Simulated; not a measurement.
# Ni4Mo4Sb2, LDA: a self-consistent calculation at fixed positions

Program: an electronic-structure code (development build), plane waves with its own PAW datasets. The cell is a known structure type with other elements put in, at an estimated volume. It was generated, and needn't be a real material.

## Input

Lengths are in Å, energies in eV and positions fractional. Keys for the starting density, mixing and convergence are left out.

```yaml
crystal:
  lattice:
    - [6.085395, 0.0, 0.0]
    - [0.0, 2.975114, 0.0]
    - [-2.328805, 0.0, 8.429962]
  atoms:
    - { symbol: Ni, position: [0.2783, 0.25, 0.9891] }
    - { symbol: Ni, position: [0.7217, 0.75, 0.0109] }
    - { symbol: Mo, position: [0.6645, 0.25, 0.4802] }
    - { symbol: Mo, position: [0.3355, 0.75, 0.5198] }
    - { symbol: Sb, position: [0.9971, 0.25, 0.3378] }
    - { symbol: Sb, position: [0.0029, 0.75, 0.6622] }
    - { symbol: Ni, position: [0.526, 0.25, 0.6933] }
    - { symbol: Ni, position: [0.474, 0.75, 0.3067] }
    - { symbol: Mo, position: [0.8943, 0.25, 0.8857] }
    - { symbol: Mo, position: [0.1057, 0.75, 0.1143] }
kpoints:
  mp_grid: { grid: [3, 6, 2], shift: [0.5, 0.5, 0.0] }
magnetization:
  spin_polarized: false
scf:
  occupations: { method: gaussian, width: 0.1668 }
  lower_state_search: "off"
hamiltonian:
  pseudopotentials: { kind: paw }
  xc: lda
basis:
  ecutwfc: 420
```

## Result

- Free energy: -55126.6970 eV per cell, -5512.6697 eV per atom (its zero depends on the PAW datasets)
- Energy extrapolated to zero smearing: -55126.6114 eV per cell
- Valence electrons: 158
- k-points at the start of the run: 12
- Spin: not polarised

Electrons near each atom are the smooth valence density's integral over a sphere (radii in Å: Ni 1.38, Mo 1.40, Sb 1.40). The spheres may overlap, only waves up to 11 Å⁻¹ are summed, and the values aren't ionic charges.

| Atom | Electrons |
|---|---|
| Ni 1 | 18.06 |
| Ni 2 | 18.06 |
| Mo 3 | 13.49 |
| Mo 4 | 13.49 |
| Sb 5 | 13.55 |
| Sb 6 | 13.55 |
| Ni 7 | 18.41 |
| Ni 8 | 18.41 |
| Mo 9 | 13.39 |
| Mo 10 | 13.39 |

Long-wave Fourier components of the smooth valence density, as its integral over the cell times exp(-iG·r), in electrons:

| h k l | d, Å | Re | Im |
|---|---|---|---|
| 0 0 1 | 8.430 | 1.77 | 0.00 |
| 1 0 0 | 5.866 | -6.59 | 0.00 |
| 1 0 -1 | 5.559 | 27.3 | 0.00 |
| 1 0 1 | 4.307 | 7.80 | 0.00 |
| 0 0 2 | 4.215 | 19.8 | 0.00 |
| 1 0 -2 | 3.959 | 9.22 | 0.00 |
| 1 0 2 | 3.059 | -5.29 | 0.00 |
| 2 0 -1 | 3.032 | -30.3 | 0.00 |
| 2 0 0 | 2.933 | 14.1 | 0.00 |
| 1 0 -3 | 2.847 | -14.3 | 0.00 |
| 0 0 3 | 2.810 | 44.3 | 0.00 |
| 0 1 1 | 2.805 | 19.7 | 0.00 |
| 0 1 -1 | 2.805 | -19.7 | 0.00 |
| 2 0 -2 | 2.779 | -38.8 | 0.00 |

This state isn't known to be the ground state.
